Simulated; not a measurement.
# Cl10Pb3HAg2, PBE: a self-consistent calculation at fixed positions

Program: an electronic-structure code (development build), plane waves with its own PAW datasets. The cell is a crystal's, with a point defect. It was generated, and needn't be a real material.

## Input

Lengths are in Å, energies in eV and positions fractional. Keys for the starting density, mixing and convergence are left out.

```yaml
crystal:
  lattice:
    - [0.024792, 6.342735, -0.104426]
    - [7.7848, -3.142021, -0.096356]
    - [0.914575, 0.120454, -7.274812]
  atoms:
    - { symbol: Cl, position: [0.477989, 0.182488, 0.581814] }
    - { symbol: Cl, position: [0.315421, 0.844967, 0.912485] }
    - { symbol: Cl, position: [0.526394, 0.813789, 0.421616] }
    - { symbol: Cl, position: [0.730144, 0.176646, 0.10116] }
    - { symbol: Pb, position: [0.32219, 0.194528, 0.944583] }
    - { symbol: H, position: [0.128541, 0.782314, 0.556689] }
    - { symbol: Pb, position: [0.663671, 0.792754, 0.055938] }
    - { symbol: Pb, position: [0.855542, 0.197115, 0.44037] }
    - { symbol: Ag, position: [0.513078, 0.495986, 0.517149] }
    - { symbol: Ag, position: [0.006902, 0.507708, 0.99361] }
    - { symbol: Cl, position: [0.169335, 0.440577, 0.686586] }
    - { symbol: Cl, position: [0.710756, 0.570434, 0.787532] }
    - { symbol: Cl, position: [0.864461, 0.561429, 0.309696] }
    - { symbol: Cl, position: [0.306362, 0.458827, 0.162819] }
    - { symbol: Cl, position: [0.070918, 0.989995, 0.262483] }
    - { symbol: Cl, position: [0.958334, 0.002445, 0.745662] }
kpoints:
  mp_grid: { grid: [3, 3, 3], shift: [0.0, 0.0, 0.5] }
magnetization:
  spin_polarized: false
scf:
  occupations: { method: fermi_dirac }
  lower_state_search: "off"
hamiltonian:
  pseudopotentials: { kind: paw }
  xc: pbe
basis:
  ecutwfc: 420
```

## Result

- Free energy: -61719.4861 eV per cell, -3857.4679 eV per atom (its zero depends on the PAW datasets)
- Energy extrapolated to zero smearing: -61719.3917 eV per cell
- Valence electrons: 151
- k-points at the start of the run: 14
- Spin: not polarised

Electrons near each atom are the smooth valence density's integral over a sphere (radii in Å: Cl 1.28, Pb 1.40, H 0.66, Ag 1.40). The spheres may overlap, only waves up to 11 Å⁻¹ are summed, and the values aren't ionic charges.

| Atom | Electrons |
|---|---|
| Cl 1 | 6.28 |
| Cl 2 | 6.21 |
| Cl 3 | 6.13 |
| Cl 4 | 6.25 |
| Pb 5 | 11.81 |
| H 6 | 0.33 |
| Pb 7 | 11.84 |
| Pb 8 | 11.89 |
| Ag 9 | 18.11 |
| Ag 10 | 17.97 |
| Cl 11 | 6.26 |
| Cl 12 | 6.24 |
| Cl 13 | 6.20 |
| Cl 14 | 6.25 |
| Cl 15 | 6.18 |
| Cl 16 | 6.21 |

Long-wave Fourier components of the smooth valence density, as its integral over the cell times exp(-iG·r), in electrons:

| h k l | d, Å | Re | Im |
|---|---|---|---|
| 0 1 0 | 7.718 | -23.0 | -8.96 |
| 0 0 1 | 7.253 | 9.55 | -1.25 |
| 1 0 0 | 5.871 | -3.67 | 7.59 |
| 1 -1 0 | 5.858 | 9.85 | 7.30 |
| 0 1 1 | 5.710 | 6.34 | 6.82 |
| 0 1 -1 | 4.943 | -0.60 | 13.0 |
| 1 0 1 | 4.765 | 29.4 | -14.5 |
| 1 -1 -1 | 4.613 | -24.7 | -9.25 |
| 1 -1 1 | 4.504 | -6.45 | 1.05 |
| 1 0 -1 | 4.386 | 7.86 | -6.19 |
| 1 1 0 | 4.002 | -6.75 | -4.86 |
| 1 -2 0 | 3.989 | 7.25 | -2.17 |
| 0 2 0 | 3.859 | 18.4 | -7.68 |
| 1 1 1 | 3.717 | -43.3 | -0.51 |

This state isn't known to be the ground state.
